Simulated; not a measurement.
# Ga8Pt8Mn8, PBE +U: a self-consistent calculation at fixed positions

Program: an electronic-structure code (development build), plane waves with its own PAW datasets. The cell is a slab in vacuum. It was generated, and needn't be a real material.

## Input

Lengths are in Å, energies in eV and positions fractional. Keys for the starting density, mixing and convergence are left out.

```yaml
crystal:
  lattice:
    - [4.310234, 0.0, 0.0]
    - [0.020134, -5.864657, 0.0]
    - [0.0, 0.0, 31.56739259]
  atoms:
    - { symbol: Ga, position: [0.906985, 0.786438, 0.35016447] }
    - { symbol: Ga, position: [0.476952, 0.820659, 0.47447235] }
    - { symbol: Ga, position: [0.944089, 0.82489, 0.59550337] }
    - { symbol: Ga, position: [0.500352, 0.879922, 0.73073481] }
    - { symbol: Ga, position: [0.41711, 0.264511, 0.31052824] }
    - { symbol: Ga, position: [0.953084, 0.266361, 0.42864773] }
    - { symbol: Ga, position: [0.445791, 0.338379, 0.56029853] }
    - { symbol: Ga, position: [0.991706, 0.366223, 0.68861899] }
    - { symbol: Pt, position: [0.903846, 0.273363, 0.35355436] }
    - { symbol: Pt, position: [0.410973, 0.327312, 0.47479732] }
    - { symbol: Pt, position: [0.946579, 0.382805, 0.59747131] }
    - { symbol: Pt, position: [0.50508, 0.377982, 0.72640434] }
    - { symbol: Pt, position: [0.401246, 0.718669, 0.30455682] }
    - { symbol: Pt, position: [0.943802, 0.7932, 0.43569495] }
    - { symbol: Pt, position: [0.458036, 0.849994, 0.55792692] }
    - { symbol: Pt, position: [0.989837, 0.88786, 0.68328033] }
    - { symbol: Mn, position: [0.908928, 0.971117, 0.26926519], spin: 4.5 }
    - { symbol: Mn, position: [0.430993, 0.047136, 0.39331068], spin: -4.5 }
    - { symbol: Mn, position: [0.971427, 0.077428, 0.52331448], spin: 4.5 }
    - { symbol: Mn, position: [0.486518, 0.139937, 0.6396931], spin: 4.5 }
    - { symbol: Mn, position: [0.91225, 0.510891, 0.26959924], spin: -4.5 }
    - { symbol: Mn, position: [0.452175, 0.536197, 0.39583166], spin: -4.5 }
    - { symbol: Mn, position: [0.965013, 0.569423, 0.51664772], spin: 4.5 }
    - { symbol: Mn, position: [0.501584, 0.60592, 0.6429084], spin: 4.5 }
kpoints:
  mp_grid: { grid: [4, 3, 1], shift: [0.0, 0.5, 0.0] }
magnetization:
  spin_polarized: true
scf:
  occupations: { method: cold, width: 0.2823 }
hamiltonian:
  pseudopotentials: { kind: paw }
  xc: pbe
  hubbard:
    sites: [{ species: Mn, l: d, u_eff: 3.41 }]
    projectors: all-electron-ortho-atomic
efield:
  axis: 3
  dipole_correction: true
basis:
  ecutwfc: 420
```

## Result

- Free energy: -161633.3100 eV per cell, -6734.7212 eV per atom (its zero depends on the PAW datasets)
- Energy extrapolated to zero smearing: -161633.2908 eV per cell
- Valence electrons: 368
- k-points at the start of the run: 7
- Spin: collinear

Electrons near each atom are the smooth valence density's integral over a sphere (radii in Å: Ga 1.40, Pt 1.40, Mn 1.40). The spheres may overlap, only waves up to 11 Å⁻¹ are summed, and the values aren't ionic charges. The spin moments are the program's own, from other spheres that don't overlap.

| Atom | Electrons | Spin moment, μB |
|---|---|---|
| Ga 1 | 12.09 | 0.02 |
| Ga 2 | 12.25 | -0.01 |
| Ga 3 | 12.31 | -0.04 |
| Ga 4 | 11.78 | 0.03 |
| Ga 5 | 12.10 | 0.02 |
| Ga 6 | 12.33 | 0.01 |
| Ga 7 | 12.29 | -0.05 |
| Ga 8 | 12.10 | -0.02 |
| Pt 9 | 17.12 | -0.07 |
| Pt 10 | 17.00 | 0.01 |
| Pt 11 | 17.14 | 0.11 |
| Pt 12 | 16.86 | 0.10 |
| Pt 13 | 17.01 | -0.04 |
| Pt 14 | 17.06 | -0.03 |
| Pt 15 | 17.10 | 0.07 |
| Pt 16 | 16.89 | 0.08 |
| Mn 17 | 13.78 | 4.48 |
| Mn 18 | 13.99 | -4.26 |
| Mn 19 | 14.01 | 4.28 |
| Mn 20 | 13.90 | 4.38 |
| Mn 21 | 13.86 | -4.42 |
| Mn 22 | 13.97 | -4.34 |
| Mn 23 | 13.99 | 4.29 |
| Mn 24 | 13.95 | 4.35 |

Long-wave Fourier components of the smooth valence density, as the integral over the cell of the density times exp(-iG·r), in electrons:

| h k l | d, Å | Re | Im |
|---|---|---|---|
| 0 0 1 | 31.567 | -234 | -4.56 |
| 0 0 2 | 15.784 | 1.48 | 1.72 |
| 0 0 3 | 10.523 | 73.5 | 4.07 |
| 0 0 4 | 7.892 | 2.22 | -4.63 |
| 0 0 5 | 6.314 | -40.7 | 1.41 |
| 0 1 0 | 5.865 | -7.74 | 0.83 |
| 0 1 1 | 5.766 | 9.96 | 1.17 |
| 0 1 -1 | 5.766 | -2.93 | 1.12 |
| 0 1 2 | 5.497 | 3.91 | -0.42 |
| 0 1 -2 | 5.497 | 2.79 | -3.69 |
| 0 0 6 | 5.261 | -12.0 | -1.71 |
| 0 1 3 | 5.123 | -14.2 | -7.54 |
| 0 1 -3 | 5.123 | 5.86 | 0.74 |
| 0 1 4 | 4.707 | 4.48 | 13.0 |

This state isn't known to be the ground state.
